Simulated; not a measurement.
# CuAg2O2, a composed functional: a self-consistent calculation at fixed positions

Program: an electronic-structure code (development build), plane waves with its own PAW datasets. The cell is a known structure type with other elements put in, at an estimated volume. It was generated, and needn't be a real material.

## Input

Lengths are in Å, energies in eV and positions fractional. Keys for the starting density, mixing and convergence are left out.

```yaml
crystal:
  lattice:
    - [2.99480884, 0.0, 0.0]
    - [-1.49740493, 2.59358256, 0.0]
    - [-1.49740493, 0.86452718, 8.21752095]
  atoms:
    - { symbol: Cu, position: [0.0, 0.0, 0.0], spin: 1.0 }
    - { symbol: Ag, position: [0.21395, 0.78605, 0.64185] }
    - { symbol: Ag, position: [0.78605, 0.21395, 0.35815] }
    - { symbol: O, position: [0.37589, 0.62411, 0.12767] }
    - { symbol: O, position: [0.62411, 0.37589, 0.87233] }
kpoints:
  mp_grid: { grid: [7, 7, 3], shift: [0, 0, 0] }
magnetization:
  spin_polarized: true
scf:
  occupations: { method: fermi_dirac }
hamiltonian:
  pseudopotentials: { kind: paw }
  xc: { preset: r2scan0, exx: 0.312 }
basis:
  ecutwfc: 500
```

## Result

- Free energy: -22967.4037 eV per cell, -4593.4807 eV per atom (its zero depends on the PAW datasets)
- Energy extrapolated to zero smearing: -22967.4019 eV per cell
- Valence electrons: 69
- k-points at the start of the run: 44
- Spin: collinear
- Total spin moment of the cell: about 1.8 μB

Electrons near each atom are the smooth valence density's integral over a sphere (radii in Å: Cu 1.40, Ag 1.40, O 0.95). The spheres may overlap, only waves up to 11 Å⁻¹ are summed, and the values aren't ionic charges. The spin moments are the program's own, from other spheres that don't overlap.

| Atom | Electrons | Spin moment, μB |
|---|---|---|
| Cu 1 | 18.94 | 1.13 |
| Ag 2 | 17.94 | -0.02 |
| Ag 3 | 17.94 | -0.02 |
| O 4 | 5.66 | 0.42 |
| O 5 | 5.66 | 0.42 |

Long-wave Fourier components of the smooth valence density, as its integral over the cell times exp(-iG·r), in electrons:

| h k l | d, Å | Re | Im |
|---|---|---|---|
| 0 0 1 | 8.217 | 3.75 | 0.00 |
| 0 0 2 | 4.109 | 9.49 | 0.00 |
| 0 0 3 | 2.739 | 28.4 | 0.00 |
| 1 0 0 | 2.579 | 12.7 | 0.00 |
| 1 -1 -1 | 2.579 | 12.7 | 0.00 |
| 0 1 0 | 2.579 | 12.7 | 0.00 |
| 0 1 1 | 2.538 | -6.59 | 0.00 |
| 1 0 -1 | 2.538 | -6.59 | 0.00 |
| 1 -1 0 | 2.538 | -6.59 | 0.00 |
| 1 0 1 | 2.390 | 18.1 | 0.00 |
| 1 -1 -2 | 2.390 | 18.1 | 0.00 |
| 0 1 -1 | 2.390 | 18.1 | 0.00 |
| 1 0 -2 | 2.295 | 35.8 | 0.00 |
| 1 -1 1 | 2.295 | 35.8 | 0.00 |

This state isn't known to be the ground state.
